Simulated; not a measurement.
# CoSe4Cu2Ge, a composed functional: a self-consistent calculation at fixed positions

Program: an electronic-structure code (development build), plane waves with its own PAW datasets. The cell is a known structure type with other elements put in, at an estimated volume. It was generated, and needn't be a real material.

## Input

Lengths are in Å, energies in eV and positions fractional. Keys for the starting density, mixing and convergence are left out.

```yaml
crystal:
  lattice:
    - [0.0, 5.589571, 0.0]
    - [5.589571, 0.0, 0.0]
    - [2.794785, 2.794785, -5.525977]
  atoms:
    - { symbol: Co, position: [0.0, 0.0, 0.0] }
    - { symbol: Se, position: [0.387, 0.387, 0.736] }
    - { symbol: Se, position: [0.613, 0.123, 0.264] }
    - { symbol: Se, position: [0.877, 0.877, 0.736] }
    - { symbol: Se, position: [0.123, 0.613, 0.264] }
    - { symbol: Cu, position: [0.75, 0.25, 0.5] }
    - { symbol: Cu, position: [0.25, 0.75, 0.5] }
    - { symbol: Ge, position: [0.5, 0.5, 0.0] }
kpoints:
  mp_grid: { grid: [4, 4, 3], shift: [0.0, 0.0, 0.0] }
magnetization:
  spin_polarized: false
scf:
  occupations: { method: fermi_dirac, width: 0.0952 }
  lower_state_search: "off"
hamiltonian:
  pseudopotentials: { kind: paw }
  xc: { exchange: r2scan, correlation: pbe }
total_charge: 1
basis:
  ecutwfc: 500
```

## Result

- Free energy: -44614.5900 eV per cell, -5576.8237 eV per atom (its zero depends on the PAW datasets)
- Energy extrapolated to zero smearing: -44614.4779 eV per cell
- Valence electrons: 132
- k-points at the start of the run: 17
- Spin: not polarised

Electrons near each atom are the smooth valence density's integral over a sphere (radii in Å: Co 1.39, Se 1.40, Cu 1.40, Ge 1.40). The spheres may overlap, only waves up to 11 Å⁻¹ are summed, and the values aren't ionic charges.

| Atom | Electrons |
|---|---|
| Co 1 | 16.15 |
| Se 2 | 15.06 |
| Se 3 | 15.06 |
| Se 4 | 15.06 |
| Se 5 | 15.06 |
| Cu 6 | 18.56 |
| Cu 7 | 18.56 |
| Ge 8 | 12.83 |

Long-wave Fourier components of the smooth valence density, as its integral over the cell times exp(-iG·r), in electrons:

| h k l | d, Å | Re | Im |
|---|---|---|---|
| 0 0 1 | 5.526 | -12.2 | 0.00 |
| 0 1 0 | 4.988 | 2.03 | 0.00 |
| 0 1 1 | 4.988 | 2.03 | 0.00 |
| 1 0 0 | 4.988 | 2.03 | 0.00 |
| 1 0 1 | 4.988 | 2.03 | 0.00 |
| 1 1 1 | 3.952 | -7.32 | 0.00 |
| 1 -1 0 | 3.952 | -7.32 | 0.00 |
| 1 1 2 | 3.215 | 52.8 | -45.1 |
| 1 -1 1 | 3.215 | 52.8 | 45.1 |
| 1 -1 -1 | 3.215 | 52.8 | -45.1 |
| 1 1 0 | 3.215 | 52.8 | 45.1 |
| 0 1 2 | 3.076 | 4.13 | 0.00 |
| 0 1 -1 | 3.076 | 4.13 | 0.00 |
| 1 0 2 | 3.076 | 4.13 | 0.00 |

This state isn't known to be the ground state.
